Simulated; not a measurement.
# Zn2Te2, r2SCAN: a self-consistent calculation at fixed positions

Program: an electronic-structure code (development build), plane waves with its own PAW datasets. The cell is strained, with displaced atoms. It was generated, and needn't be a real material.

## Input

Lengths are in Å, energies in eV and positions fractional. Keys for the starting density, mixing and convergence are left out.

```yaml
crystal:
  lattice:
    - [-2.995354, -0.033794, 2.967223]
    - [3.178637, 0.050512, 3.150507]
    - [0.084306, 5.990602, 0.016719]
  atoms:
    - { symbol: Zn, position: [0.014553, 0.008493, 0.013174] }
    - { symbol: Zn, position: [0.65567, 0.526412, 0.522877] }
    - { symbol: Te, position: [0.002986, 0.996663, 0.493347] }
    - { symbol: Te, position: [0.50368, 0.454068, 0.023176] }
kpoints:
  mp_grid: { grid: [4, 4, 3], shift: [0.5, 0.5, 0.5] }
magnetization:
  spin_polarized: false
scf:
  occupations: { method: fermi_dirac }
  lower_state_search: "off"
hamiltonian:
  pseudopotentials: { kind: paw }
  xc: r2scan
basis:
  ecutwfc: 500
```

## Result

- Free energy: -20641.4802 eV per cell, -5160.3700 eV per atom (its zero depends on the PAW datasets)
- Energy extrapolated to zero smearing: -20641.4618 eV per cell
- Valence electrons: 56
- k-points at the start of the run: 24
- Spin: not polarised

Electrons near each atom are the smooth valence density's integral over a sphere (radii in Å: Zn 1.40, Te 1.40). The spheres may overlap, only waves up to 11 Å⁻¹ are summed, and the values aren't ionic charges.

| Atom | Electrons |
|---|---|
| Zn 1 | 10.83 |
| Zn 2 | 10.94 |
| Te 3 | 14.11 |
| Te 4 | 14.04 |

Long-wave Fourier components of the smooth valence density, as the integral over the cell of the density times exp(-iG·r), in electrons:

| h k l | d, Å | Re | Im |
|---|---|---|---|
| 0 0 1 | 5.989 | -0.04 | -1.92 |
| 0 1 0 | 4.474 | 0.66 | -2.14 |
| 1 0 0 | 4.216 | 4.24 | 7.28 |
| 0 1 1 | 3.625 | -3.87 | -6.34 |
| 0 1 -1 | 3.545 | -2.32 | -4.27 |
| 1 0 -1 | 3.473 | -6.00 | -7.46 |
| 1 0 1 | 3.422 | -8.06 | -8.18 |
| 1 -1 0 | 3.082 | 33.0 | -9.84 |
| 1 1 0 | 3.055 | 30.5 | -6.48 |
| 0 0 2 | 2.994 | 34.5 | -5.67 |
| 1 -1 -1 | 2.772 | 1.64 | 4.69 |
| 1 1 1 | 2.726 | 5.50 | 6.46 |
| 1 1 -1 | 2.716 | 2.95 | 9.97 |
| 1 -1 1 | 2.710 | 2.43 | 1.77 |

This state isn't known to be the ground state.
